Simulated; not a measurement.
# F6NaYCs2, LDA: a self-consistent calculation at fixed positions

Program: an electronic-structure code (development build), plane waves with its own PAW datasets. The cell is a known structure type with other elements put in, at an estimated volume. It was generated, and needn't be a real material.

## Input

Lengths are in Å, energies in eV and positions fractional. Keys for the starting density, mixing and convergence are left out.

```yaml
crystal:
  lattice:
    - [0.0, 4.466937, 4.466937]
    - [4.466937, 0.0, 4.466937]
    - [4.466937, 4.466937, 0.0]
  atoms:
    - { symbol: F, position: [0.756, 0.244, 0.244] }
    - { symbol: F, position: [0.244, 0.756, 0.244] }
    - { symbol: F, position: [0.244, 0.756, 0.756] }
    - { symbol: F, position: [0.756, 0.244, 0.756] }
    - { symbol: F, position: [0.244, 0.244, 0.756] }
    - { symbol: F, position: [0.756, 0.756, 0.244] }
    - { symbol: Na, position: [0.5, 0.5, 0.5] }
    - { symbol: "Y", position: [0.0, 0.0, 0.0] }
    - { symbol: Cs, position: [0.25, 0.25, 0.25] }
    - { symbol: Cs, position: [0.75, 0.75, 0.75] }
kpoints:
  mp_grid: { grid: [4, 4, 4], shift: [0.0, 0.0, 0.0] }
magnetization:
  spin_polarized: false
scf:
  occupations: { method: fermi_dirac }
  lower_state_search: "off"
hamiltonian:
  pseudopotentials: { kind: paw }
  xc: lda
basis:
  ecutwfc: 420
```

## Result

- Free energy: -21001.5057 eV per cell, -2100.1506 eV per atom (its zero depends on the PAW datasets)
- Energy extrapolated to zero smearing: -21001.5057 eV per cell
- Valence electrons: 80
- k-points at the start of the run: 8
- Spin: not polarised

Electrons near each atom are the smooth valence density's integral over a sphere (radii in Å: F 0.96, Na 1.40, Y 1.40, Cs 1.40). The spheres may overlap, only waves up to 11 Å⁻¹ are summed, and the values aren't ionic charges.

| Atom | Electrons |
|---|---|
| F 1 | 6.69 |
| F 2 | 6.69 |
| F 3 | 6.69 |
| F 4 | 6.69 |
| F 5 | 6.69 |
| F 6 | 6.69 |
| Na 7 | 8.46 |
| Y 8 | 9.12 |
| Cs 9 | 6.69 |
| Cs 10 | 6.69 |

Long-wave Fourier components of the smooth valence density, as its integral over the cell times exp(-iG·r), in electrons:

| h k l | d, Å | Re | Im |
|---|---|---|---|
| 0 0 1 | 5.158 | 1.62 | 0.00 |
| 0 1 0 | 5.158 | 1.62 | 0.00 |
| 1 0 0 | 5.158 | 1.62 | 0.00 |
| 1 1 1 | 5.158 | 1.62 | 0.00 |
| 0 1 1 | 4.467 | 17.2 | 0.00 |
| 1 0 1 | 4.467 | 17.2 | 0.00 |
| 1 1 0 | 4.467 | 17.2 | 0.00 |
| 0 1 -1 | 3.159 | 7.70 | 0.00 |
| 1 0 -1 | 3.159 | 7.70 | 0.00 |
| 1 1 2 | 3.159 | 7.70 | 0.00 |
| 1 -1 0 | 3.159 | 7.70 | 0.00 |
| 1 2 1 | 3.159 | 7.70 | 0.00 |
| 2 1 1 | 3.159 | 7.70 | 0.00 |
| 0 1 2 | 2.694 | -2.09 | 0.00 |

This state isn't known to be the ground state.
